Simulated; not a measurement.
# Y2Cr2O8, PBE: a self-consistent calculation at fixed positions

Program: an electronic-structure code (development build), plane waves with its own PAW datasets. The cell is disordered. It was generated, and needn't be a real material.

## Input

Lengths are in Å, energies in eV and positions fractional. Keys for the starting density, mixing and convergence are left out.

```yaml
crystal:
  lattice:
    - [5.19227, 0.596241, -0.338566]
    - [0.295921, 5.654172, 0.634178]
    - [0.5302, -0.392324, 5.857696]
  atoms:
    - { symbol: "Y", position: [0.29211, 0.137462, 0.01802] }
    - { symbol: "Y", position: [0.67153, 0.577151, 0.118865] }
    - { symbol: Cr, position: [0.191101, 0.432938, 0.451506] }
    - { symbol: Cr, position: [0.309766, 0.887048, 0.502521] }
    - { symbol: O, position: [0.760005, 0.398037, 0.533707] }
    - { symbol: O, position: [0.656407, 0.166307, 0.715538] }
    - { symbol: O, position: [0.994308, 0.15841, 0.659754] }
    - { symbol: O, position: [0.484824, 0.51362, 0.714497] }
    - { symbol: O, position: [0.154122, 0.68979, 0.099081] }
    - { symbol: O, position: [0.657108, 0.847685, 0.742197] }
    - { symbol: O, position: [0.845572, 0.736884, 0.496036] }
    - { symbol: O, position: [0.831321, 0.995661, 0.032039] }
kpoints:
  mp_grid: { grid: [4, 3, 3], shift: [0.0, 0.0, 0.5] }
magnetization:
  spin_polarized: false
scf:
  occupations: { method: fermi_dirac }
  lower_state_search: "off"
hamiltonian:
  pseudopotentials: { kind: paw }
  xc: pbe
basis:
  ecutwfc: 420
```

## Result

- Free energy: -18970.0911 eV per cell, -1580.8409 eV per atom (its zero depends on the PAW datasets)
- Energy extrapolated to zero smearing: -18969.8384 eV per cell
- Valence electrons: 98
- k-points at the start of the run: 19
- Spin: not polarised

Electrons near each atom are the smooth valence density's integral over a sphere (radii in Å: Y 1.40, Cr 1.40, O 0.95). The spheres may overlap, only waves up to 11 Å⁻¹ are summed, and the values aren't ionic charges.

| Atom | Electrons |
|---|---|
| Y 1 | 8.66 |
| Y 2 | 8.62 |
| Cr 3 | 12.90 |
| Cr 4 | 12.77 |
| O 5 | 5.37 |
| O 6 | 5.34 |
| O 7 | 5.42 |
| O 8 | 5.41 |
| O 9 | 5.38 |
| O 10 | 5.36 |
| O 11 | 5.35 |
| O 12 | 5.36 |

Long-wave Fourier components of the smooth valence density, as its integral over the cell times exp(-iG·r), in electrons:

| h k l | d, Å | Re | Im |
|---|---|---|---|
| 0 0 1 | 5.887 | -15.9 | 7.22 |
| 0 1 0 | 5.620 | -1.63 | 3.70 |
| 1 0 0 | 5.172 | -2.67 | -4.17 |
| 0 1 1 | 4.164 | 15.0 | 7.96 |
| 1 1 0 | 4.143 | -1.64 | -4.66 |
| 0 1 -1 | 3.973 | 1.18 | -9.28 |
| 1 0 1 | 3.904 | -12.9 | 1.27 |
| 1 0 -1 | 3.867 | 6.76 | 15.4 |
| 1 -1 0 | 3.539 | 2.78 | 2.56 |
| 1 1 1 | 3.458 | 2.62 | 11.6 |
| 1 1 -1 | 3.322 | 0.50 | 0.34 |
| 1 -1 -1 | 3.065 | 17.3 | -5.68 |
| 1 -1 1 | 3.003 | 4.26 | -2.88 |
| 0 0 2 | 2.944 | 21.5 | -16.3 |

This state isn't known to be the ground state.
